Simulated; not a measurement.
# Se6ZnV2, a composed functional: a self-consistent calculation at fixed positions

Program: an electronic-structure code (development build), plane waves with its own PAW datasets. The cell is a known structure type with other elements put in, at an estimated volume. It was generated, and needn't be a real material.

## Input

Lengths are in Å, energies in eV and positions fractional. Keys for the starting density, mixing and convergence are left out.

```yaml
crystal:
  lattice:
    - [0.0, 4.745764, 0.0]
    - [6.219562, -2.372882, 0.0]
    - [3.250054, 0.0, -8.229661]
  atoms:
    - { symbol: Se, position: [0.995, 0.94, 0.716] }
    - { symbol: Se, position: [0.055, 0.06, 0.284] }
    - { symbol: Se, position: [0.703, 0.384, 0.432] }
    - { symbol: Se, position: [0.319, 0.616, 0.568] }
    - { symbol: Se, position: [0.703, 0.304, 0.891] }
    - { symbol: Se, position: [0.399, 0.696, 0.109] }
    - { symbol: Zn, position: [0.0, 0.0, 0.0] }
    - { symbol: V, position: [0.826, 0.618, 0.653] }
    - { symbol: V, position: [0.208, 0.382, 0.347] }
kpoints:
  mp_grid: { grid: [3, 2, 1], shift: [0, 0, 0] }
magnetization:
  spin_polarized: false
scf:
  occupations: { method: fermi_dirac, width: 0.0141 }
hamiltonian:
  pseudopotentials: { kind: paw }
  xc:
    exchange: pbe
    correlation: pbe
    exx: { coeff: 0.215, omega: 0.32 }
basis:
  ecutwfc: 420
```

## Result

The hybrid ran on the mesh above. Its free energy and density were then corrected to a 4×3×3 mesh, by adding the change that a PBE run showed between the two meshes.

- Free energy: -41965.6287 eV per cell, -4662.8476 eV per atom (its zero depends on the PAW datasets)
- Valence electrons: 134
- k-points at the start of the run: 4
- Spin: not polarised

Electrons near each atom are the smooth valence density's integral over a sphere (radii in Å: Se 1.40, Zn 1.40, V 1.40). The spheres may overlap, only waves up to 11 Å⁻¹ are summed, and the values aren't ionic charges.

| Atom | Electrons |
|---|---|
| Se 1 | 14.98 |
| Se 2 | 14.98 |
| Se 3 | 15.01 |
| Se 4 | 15.01 |
| Se 5 | 14.95 |
| Se 6 | 14.95 |
| Zn 7 | 10.82 |
| V 8 | 12.21 |
| V 9 | 12.21 |

Long-wave Fourier components of the smooth valence density, as its integral over the cell times exp(-iG·r), in electrons:

| h k l | d, Å | Re | Im |
|---|---|---|---|
| 0 0 1 | 8.230 | -13.0 | 0.00 |
| 0 1 1 | 5.850 | 12.8 | 0.00 |
| 0 1 0 | 5.785 | -10.2 | 0.00 |
| 1 0 0 | 4.391 | 18.8 | 0.62 |
| 1 -1 0 | 4.391 | 18.8 | 0.62 |
| 0 1 2 | 4.149 | 31.7 | 0.00 |
| 1 0 1 | 4.120 | -24.6 | 10.2 |
| 1 -1 -1 | 4.120 | -24.6 | 10.2 |
| 0 0 2 | 4.115 | 1.20 | 0.00 |
| 0 1 -1 | 4.080 | 35.3 | 0.00 |
| 1 0 -1 | 3.667 | 19.1 | -1.48 |
| 1 -1 1 | 3.667 | 19.1 | -1.48 |
| 1 0 2 | 3.236 | -37.9 | 9.57 |
| 1 -1 -2 | 3.236 | -37.9 | 9.57 |

This state isn't known to be the ground state.
